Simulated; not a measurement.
# NH3, B3LYP: a self-consistent calculation at fixed positions

Program: an electronic-structure code (development build), plane waves with its own PAW datasets. The system is an isolated atom, molecule or cluster in a periodic box.

## Input

Lengths are in Å, energies in eV and positions fractional. Keys for the starting density, mixing and convergence are left out.

```yaml
crystal:
  lattice:
    - [11.483976, 0.0, 0.0]
    - [0.0, 11.17825, 0.0]
    - [0.0, 0.0, 10.765667]
  atoms:
    - { symbol: "N", position: [0.465264365, 0.526049254, 0.458369114], spin: 1.0 }
    - { symbol: H, position: [0.440151952, 0.561349618, 0.541630886] }
    - { symbol: H, position: [0.559848048, 0.52407101, 0.475205566] }
    - { symbol: H, position: [0.44201645, 0.438650382, 0.461211413] }
kpoints:
  mp_grid: { grid: [1, 1, 1], shift: [0, 0, 0] }
magnetization:
  spin_polarized: true
scf:
  occupations: { method: fermi_dirac }
hamiltonian:
  pseudopotentials: { kind: paw }
  xc: b3lyp
basis:
  ecutwfc: 420
total_charge: 1
```

## Result

- Free energy: -425.2395 eV per cell, -106.3099 eV per atom (its zero depends on the PAW datasets)
- Valence electrons: 7
- k-points at the start of the run: 1
- Spin: collinear
- Total spin moment of the cell: about 1.0 μB

Electrons near each atom are the smooth valence density's integral over a sphere (radii in Å: N 1.02, H 0.66). The spheres may overlap, only waves up to 11 Å⁻¹ are summed, and the values aren't ionic charges. The spin moments are the program's own, from other spheres that don't overlap.

| Atom | Electrons | Spin moment, μB |
|---|---|---|
| N 1 | 5.07 | 0.26 |
| H 2 | 0.91 | 0.00 |
| H 3 | 0.77 | 0.00 |
| H 4 | 0.92 | 0.01 |

Long-wave Fourier components of the smooth valence density, as its integral over the cell times exp(-iG·r), in electrons:

| h k l | d, Å | Re | Im |
|---|---|---|---|
| 1 0 0 | 11.484 | -6.57 | -1.28 |
| 0 1 0 | 11.178 | -6.65 | 0.87 |
| 0 0 1 | 10.766 | -6.59 | -1.32 |
| 1 1 0 | 8.010 | 6.38 | 0.38 |
| 1 -1 0 | 8.010 | 6.12 | 2.03 |
| 1 0 1 | 7.854 | 5.99 | 2.45 |
| 1 0 -1 | 7.854 | 6.40 | -0.05 |
| 0 1 1 | 7.754 | 6.34 | 0.44 |
| 0 1 -1 | 7.754 | 6.18 | -2.09 |
| 1 1 1 | 6.426 | -5.89 | -1.54 |
| 1 1 -1 | 6.426 | -6.13 | 0.84 |
| 1 -1 1 | 6.426 | -5.49 | -3.12 |
| 1 -1 -1 | 6.426 | -6.04 | -0.70 |
| 2 0 0 | 5.742 | 5.43 | 2.27 |

This state isn't known to be the ground state.
